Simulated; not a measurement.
# Al4Zn2, a composed functional: a self-consistent calculation at fixed positions

Program: an electronic-structure code (development build), plane waves with its own PAW datasets. The cell is a known structure type with other elements put in, then strained and with its atoms displaced. It was generated, and needn't be a real material.

## Input

Lengths are in Å, energies in eV and positions fractional. Keys for the starting density, mixing and convergence are left out.

```yaml
crystal:
  lattice:
    - [-0.033966, 3.519839, 3.607218]
    - [3.56939, -0.068041, 3.641293]
    - [3.538107, 3.52263, -0.036757]
  atoms:
    - { symbol: Al, position: [0.595183, 0.619136, 0.638016] }
    - { symbol: Al, position: [0.150981, 0.63121, 0.599663] }
    - { symbol: Al, position: [0.62019, 0.632925, 0.129224] }
    - { symbol: Al, position: [0.630444, 0.134202, 0.604123] }
    - { symbol: Zn, position: [0.01599, 0.995488, 0.005885] }
    - { symbol: Zn, position: [0.254172, 0.250774, 0.250548] }
kpoints:
  mp_grid: { grid: [4, 4, 4], shift: [0.0, 0.5, 0.5] }
magnetization:
  spin_polarized: false
scf:
  occupations: { method: fermi_dirac }
  lower_state_search: "off"
hamiltonian:
  pseudopotentials: { kind: paw }
  xc:
    exchange: { pbe: { weight: 1.0, kappa: 1.12, mu: 0.2548 } }
    correlation: { pbe: { weight: 1.0, beta: 0.0459 } }
basis:
  ecutwfc: 420
```

## Result

- Free energy: -8871.7279 eV per cell, -1478.6213 eV per atom (its zero depends on the PAW datasets)
- Energy extrapolated to zero smearing: -8871.6939 eV per cell
- Valence electrons: 36
- k-points at the start of the run: 32
- Spin: not polarised

Electrons near each atom are the smooth valence density's integral over a sphere (radii in Å: Al 1.40, Zn 1.40). The spheres may overlap, only waves up to 11 Å⁻¹ are summed, and the values aren't ionic charges.

| Atom | Electrons |
|---|---|
| Al 1 | 2.49 |
| Al 2 | 2.48 |
| Al 3 | 2.45 |
| Al 4 | 2.41 |
| Zn 5 | 11.22 |
| Zn 6 | 11.22 |

Long-wave Fourier components of the smooth valence density, as its integral over the cell times exp(-iG·r), in electrons:

| h k l | d, Å | Re | Im |
|---|---|---|---|
| 0 1 0 | 4.196 | 7.85 | -7.64 |
| 0 0 1 | 4.146 | 7.66 | -8.52 |
| 1 0 0 | 4.143 | 7.26 | -9.25 |
| 1 1 1 | 4.090 | 7.99 | 7.03 |
| 1 1 0 | 3.642 | 0.54 | -0.38 |
| 0 1 1 | 3.570 | 0.11 | -0.01 |
| 1 0 1 | 3.554 | 0.14 | -0.98 |
| 0 1 -1 | 2.569 | 15.5 | 0.50 |
| 1 0 -1 | 2.551 | 15.4 | -0.57 |
| 1 2 1 | 2.548 | 15.4 | -1.00 |
| 1 -1 0 | 2.542 | 15.3 | -1.05 |
| 2 1 1 | 2.519 | 15.1 | -2.04 |
| 1 1 2 | 2.496 | 15.1 | -1.37 |
| 1 2 0 | 2.203 | 6.99 | 6.50 |

This state isn't known to be the ground state.
